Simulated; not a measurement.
# ErZn, PBE: a self-consistent calculation at fixed positions

Program: an electronic-structure code (development build), plane waves with its own PAW datasets. The cell is a known structure type with other elements put in, then strained and with its atoms displaced. It was generated, and needn't be a real material.

## Input

Lengths are in Å, energies in eV and positions fractional. Keys for the starting density, mixing and convergence are left out.

```yaml
crystal:
  lattice:
    - [3.53918, -0.049834, 0.017332]
    - [-0.049834, 3.539841, 0.017784]
    - [0.017332, 0.017784, 3.431069]
  atoms:
    - { symbol: Er, position: [0.993088, 0.018292, 0.989562] }
    - { symbol: Zn, position: [0.561507, 0.583277, 0.498393] }
kpoints:
  mp_grid: { grid: [5, 5, 5], shift: [0.0, 0.0, 0.0] }
magnetization:
  spin_polarized: false
scf:
  occupations: { method: fermi_dirac }
  lower_state_search: "off"
hamiltonian:
  pseudopotentials: { kind: paw }
  xc: pbe
basis:
  ecutwfc: 420
```

## Result

- Free energy: -15405.6248 eV per cell, -7702.8124 eV per atom (its zero depends on the PAW datasets)
- Energy extrapolated to zero smearing: -15405.3641 eV per cell
- Valence electrons: 34
- k-points at the start of the run: 63
- Spin: not polarised

Electrons near each atom are the smooth valence density's integral over a sphere (radii in Å: Er 1.40, Zn 1.40). The spheres may overlap, only waves up to 11 Å⁻¹ are summed, and the values aren't ionic charges.

| Atom | Electrons |
|---|---|
| Er 1 | 20.11 |
| Zn 2 | 11.33 |

Long-wave Fourier components of the smooth valence density, as its integral over the cell times exp(-iG·r), in electrons:

| h k l | d, Å | Re | Im |
|---|---|---|---|
| 0 1 0 | 3.539 | 7.94 | 2.79 |
| 1 0 0 | 3.538 | 7.47 | 4.20 |
| 0 0 1 | 3.431 | 6.64 | 0.94 |
| 1 -1 0 | 2.538 | 20.3 | 3.07 |
| 0 1 1 | 2.476 | 19.1 | -4.29 |
| 1 0 1 | 2.476 | 19.5 | -1.37 |
| 1 1 0 | 2.467 | 17.1 | -6.77 |
| 1 0 -1 | 2.451 | 19.4 | -3.15 |
| 0 1 -1 | 2.450 | 18.7 | -6.02 |
| 1 -1 -1 | 2.041 | 4.20 | 0.17 |
| 1 -1 1 | 2.040 | 4.00 | 1.42 |
| 1 1 1 | 2.017 | 6.53 | 4.91 |
| 1 1 -1 | 1.990 | 6.41 | 3.59 |
| 0 2 0 | 1.769 | 11.4 | -6.93 |

This state isn't known to be the ground state.
